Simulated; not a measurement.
# Se2Zn2Al, PBEsol: a self-consistent calculation at fixed positions

Program: an electronic-structure code (development build), plane waves with its own PAW datasets. The cell is a crystal's, with a point defect. It was generated, and needn't be a real material.

## Input

Lengths are in Å, energies in eV and positions fractional. Keys for the starting density, mixing and convergence are left out.

```yaml
crystal:
  lattice:
    - [-2.971894, 6.146141, 3.275868]
    - [2.820294, 0.028297, 3.067673]
    - [2.894279, 3.057106, -0.045688]
  atoms:
    - { symbol: Se, position: [0.128107, 0.349203, 0.28009] }
    - { symbol: Se, position: [0.626611, 0.897762, 0.24105] }
    - { symbol: Zn, position: [0.997308, 0.9732, 0.011305] }
    - { symbol: Zn, position: [0.497135, 0.505459, 0.978675] }
    - { symbol: Al, position: [0.790671, 0.067925, 0.572511] }
kpoints:
  mp_grid: { grid: [3, 5, 5], shift: [0.5, 0.5, 0.0] }
magnetization:
  spin_polarized: false
scf:
  occupations: { method: fermi_dirac }
  lower_state_search: "off"
hamiltonian:
  pseudopotentials: { kind: paw }
  xc: pbesol
basis:
  ecutwfc: 420
```

## Result

- Free energy: -17934.0850 eV per cell, -3586.8170 eV per atom (its zero depends on the PAW datasets)
- Energy extrapolated to zero smearing: -17934.0383 eV per cell
- Valence electrons: 59
- k-points at the start of the run: 38
- Spin: not polarised

Electrons near each atom are the smooth valence density's integral over a sphere (radii in Å: Se 1.40, Zn 1.40, Al 1.40). The spheres may overlap, only waves up to 11 Å⁻¹ are summed, and the values aren't ionic charges.

| Atom | Electrons |
|---|---|
| Se 1 | 15.02 |
| Se 2 | 15.15 |
| Zn 3 | 11.25 |
| Zn 4 | 11.21 |
| Al 5 | 2.20 |

Long-wave Fourier components of the smooth valence density, as its integral over the cell times exp(-iG·r), in electrons:

| h k l | d, Å | Re | Im |
|---|---|---|---|
| 1 0 0 | 7.148 | 0.45 | 2.03 |
| 0 1 0 | 3.675 | 3.34 | -1.08 |
| 1 0 1 | 3.675 | -2.59 | -0.27 |
| 2 0 0 | 3.574 | 16.8 | -22.9 |
| 0 0 1 | 3.530 | 15.8 | -22.7 |
| 0 1 1 | 3.491 | -1.07 | 0.10 |
| 1 1 1 | 3.456 | 18.9 | 25.2 |
| 1 -1 0 | 3.416 | 18.3 | 23.0 |
| 1 1 0 | 3.139 | -4.66 | 1.99 |
| 2 0 1 | 3.058 | -4.55 | 2.79 |
| 1 -1 -1 | 2.893 | -4.56 | -2.51 |
| 2 1 1 | 2.833 | -0.29 | 0.05 |
| 1 0 -1 | 2.822 | -1.78 | 3.05 |
| 2 -1 0 | 2.706 | 1.85 | -3.91 |

This state isn't known to be the ground state.
